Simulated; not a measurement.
# Nb, a composed functional: a self-consistent calculation at fixed positions

Program: an electronic-structure code (development build), plane waves with its own PAW datasets. The cell is a known structure type with other elements put in, at an estimated volume. It was generated, and needn't be a real material.

## Input

Lengths are in Å, energies in eV and positions fractional. Keys for the starting density, mixing and convergence are left out.

```yaml
crystal:
  lattice:
    - [0.0, 2.057249, 2.057249]
    - [2.057249, 0.0, 2.057249]
    - [2.057249, 2.057249, 0.0]
  atoms:
    - { symbol: Nb, position: [0.0, 0.0, 0.0], spin: 0.7 }
  symmetry: { detect: false, time_reversal: true }
kpoints:
  mp_grid: { grid: [7, 7, 7], shift: [0, 0, 0] }
magnetization:
  spin_polarized: true
scf:
  occupations: { method: fermi_dirac }
hamiltonian:
  pseudopotentials: { kind: paw }
  xc:
    exchange: pbe
    correlation: pbe
    exx: { coeff: 0.414, omega: 0.101 }
basis:
  ecutwfc: 420
```

## Result

- Free energy: -4555.1684 eV per cell, -4555.1684 eV per atom (its zero depends on the PAW datasets)
- Energy extrapolated to zero smearing: -4555.1640 eV per cell
- Valence electrons: 13
- k-points at the start of the run: 172
- Spin: collinear, with every site's spin moment under 0.01 μB

Electrons near each atom are the smooth valence density's integral over a sphere (radii in Å: Nb 1.40). The spheres may overlap, only waves up to 11 Å⁻¹ are summed, and the values aren't ionic charges.

| Atom | Electrons |
|---|---|
| Nb 1 | 11.49 |

Long-wave Fourier components of the smooth valence density, as its integral over the cell times exp(-iG·r), in electrons:

| h k l | d, Å | Re | Im |
|---|---|---|---|
| 0 0 1 | 2.376 | 4.90 | 0.00 |
| 0 1 0 | 2.376 | 4.90 | 0.00 |
| 1 0 0 | 2.376 | 4.90 | 0.00 |
| 1 1 1 | 2.376 | 4.90 | 0.00 |
| 0 1 1 | 2.057 | 3.83 | 0.00 |
| 1 0 1 | 2.057 | 3.83 | 0.00 |
| 1 1 0 | 2.057 | 3.83 | 0.00 |
| 0 1 -1 | 1.455 | 1.69 | 0.00 |
| 1 0 -1 | 1.455 | 1.69 | 0.00 |
| 1 1 2 | 1.455 | 1.69 | 0.00 |
| 1 2 1 | 1.455 | 1.69 | 0.00 |
| 1 -1 0 | 1.455 | 1.69 | 0.00 |
| 2 1 1 | 1.455 | 1.69 | 0.00 |
| 0 1 2 | 1.241 | 0.75 | 0.00 |

This state isn't known to be the ground state.
